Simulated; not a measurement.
# HLu, a composed functional: a self-consistent calculation at fixed positions

Program: an electronic-structure code (development build), plane waves with its own PAW datasets. The system is an isolated atom, molecule or cluster in a periodic box.

## Input

Lengths are in Å, energies in eV and positions fractional. Keys for the starting density, mixing and convergence are left out.

```yaml
crystal:
  lattice:
    - [12.395738, 0.0, 0.0]
    - [0.0, 10.016952, 0.0]
    - [0.0, 0.0, 11.605588]
  atoms:
    - { symbol: H, position: [0.867891, 0.759241, 0.37162] }
    - { symbol: Lu, position: [0.747004, 0.710977, 0.584781] }
kpoints:
  mp_grid: { grid: [1, 1, 1], shift: [0.0, 0.0, 0.0] }
magnetization:
  spin_polarized: false
scf:
  occupations: { method: fermi_dirac, width: 0.0974 }
  lower_state_search: "off"
hamiltonian:
  pseudopotentials: { kind: paw }
  xc: { exchange: r2scan, correlation: pbe }
basis:
  ecutwfc: 500
```

## Result

- Free energy: -14751.9314 eV per cell, -7375.9657 eV per atom (its zero depends on the PAW datasets)
- Energy extrapolated to zero smearing: -14751.9301 eV per cell
- Valence electrons: 26
- k-points at the start of the run: 1
- Spin: not polarised

Electrons near each atom are the smooth valence density's integral over a sphere (radii in Å: H 0.66, Lu 1.40). The spheres may overlap, only waves up to 11 Å⁻¹ are summed, and the values aren't ionic charges.

| Atom | Electrons |
|---|---|
| H 1 | 0.52 |
| Lu 2 | 22.44 |

Long-wave Fourier components of the smooth valence density, as its integral over the cell times exp(-iG·r), in electrons:

| h k l | d, Å | Re | Im |
|---|---|---|---|
| 1 0 0 | 12.396 | 0.44 | 24.9 |
| 0 0 1 | 11.606 | -21.4 | 11.1 |
| 0 1 0 | 10.017 | -5.63 | 24.1 |
| 1 0 1 | 8.472 | -11.3 | -21.4 |
| 1 0 -1 | 8.472 | 10.9 | -19.7 |
| 1 1 0 | 7.791 | -23.0 | -5.07 |
| 1 -1 0 | 7.791 | 23.3 | -5.92 |
| 0 1 1 | 7.583 | -5.61 | -22.8 |
| 0 1 -1 | 7.583 | 15.0 | -17.0 |
| 1 1 1 | 6.469 | 22.6 | -5.88 |
| 1 1 -1 | 6.469 | 15.4 | 14.7 |
| 1 -1 1 | 6.469 | -17.3 | 15.1 |
| 1 -1 -1 | 6.469 | -21.3 | -5.49 |
| 2 0 0 | 6.198 | -22.1 | 0.36 |

This state isn't known to be the ground state.
